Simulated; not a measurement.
# Mo4B4, PBE: a self-consistent calculation at fixed positions

Program: an electronic-structure code (development build), plane waves with its own PAW datasets. The cell is strained, with displaced atoms. It was generated, and needn't be a real material.

## Input

Lengths are in Å, energies in eV and positions fractional. Keys for the starting density, mixing and convergence are left out.

```yaml
crystal:
  lattice:
    - [0.050995, 3.031622, 0.02699]
    - [3.030678, 0.050995, -0.023452]
    - [1.604923, 1.467554, -8.524577]
  atoms:
    - { symbol: Mo, position: [0.181365, 0.145978, 0.623581] }
    - { symbol: Mo, position: [0.945082, 0.44972, 0.108508] }
    - { symbol: Mo, position: [0.559005, 0.063443, 0.885595] }
    - { symbol: Mo, position: [0.85712, 0.748465, 0.396208] }
    - { symbol: B, position: [0.388606, 0.312806, 0.29024] }
    - { symbol: B, position: [0.050591, 0.615317, 0.805352] }
    - { symbol: B, position: [0.342767, 0.932301, 0.206735] }
    - { symbol: B, position: [0.648724, 0.60393, 0.695965] }
kpoints:
  mp_grid: { grid: [6, 6, 2], shift: [0.0, 0.0, 0.0] }
magnetization:
  spin_polarized: false
scf:
  occupations: { method: fermi_dirac }
  lower_state_search: "off"
hamiltonian:
  pseudopotentials: { kind: paw }
  xc: pbe
basis:
  ecutwfc: 420
```

## Result

- Free energy: -20449.0339 eV per cell, -2556.1292 eV per atom (its zero depends on the PAW datasets)
- Energy extrapolated to zero smearing: -20448.9872 eV per cell
- Valence electrons: 68
- k-points at the start of the run: 40
- Spin: not polarised

Electrons near each atom are the smooth valence density's integral over a sphere (radii in Å: Mo 1.40, B 1.15). The spheres may overlap, only waves up to 11 Å⁻¹ are summed, and the values aren't ionic charges.

| Atom | Electrons |
|---|---|
| Mo 1 | 13.41 |
| Mo 2 | 13.25 |
| Mo 3 | 13.36 |
| Mo 4 | 13.17 |
| B 5 | 3.75 |
| B 6 | 3.76 |
| B 7 | 3.83 |
| B 8 | 3.72 |

Long-wave Fourier components of the smooth valence density, as the integral over the cell of the density times exp(-iG·r), in electrons:

| h k l | d, Å | Re | Im |
|---|---|---|---|
| 0 0 1 | 8.525 | 0.34 | 1.45 |
| 0 0 2 | 4.262 | -0.47 | -0.27 |
| 1 0 0 | 2.993 | 6.83 | 3.03 |
| 0 1 1 | 2.990 | 3.89 | 4.49 |
| 0 1 0 | 2.974 | 3.00 | -2.77 |
| 1 0 1 | 2.974 | 0.54 | -3.95 |
| 0 0 3 | 2.841 | 0.32 | -1.35 |
| 1 0 -1 | 2.694 | -9.68 | 10.3 |
| 0 1 2 | 2.691 | -10.3 | 7.92 |
| 0 1 -1 | 2.656 | -8.97 | -13.4 |
| 1 0 2 | 2.654 | -8.08 | -7.01 |
| 1 0 -2 | 2.285 | 10.8 | 10.7 |
| 0 1 3 | 2.283 | 10.4 | 12.4 |
| 0 1 -2 | 2.247 | 8.60 | -5.65 |

This state isn't known to be the ground state.
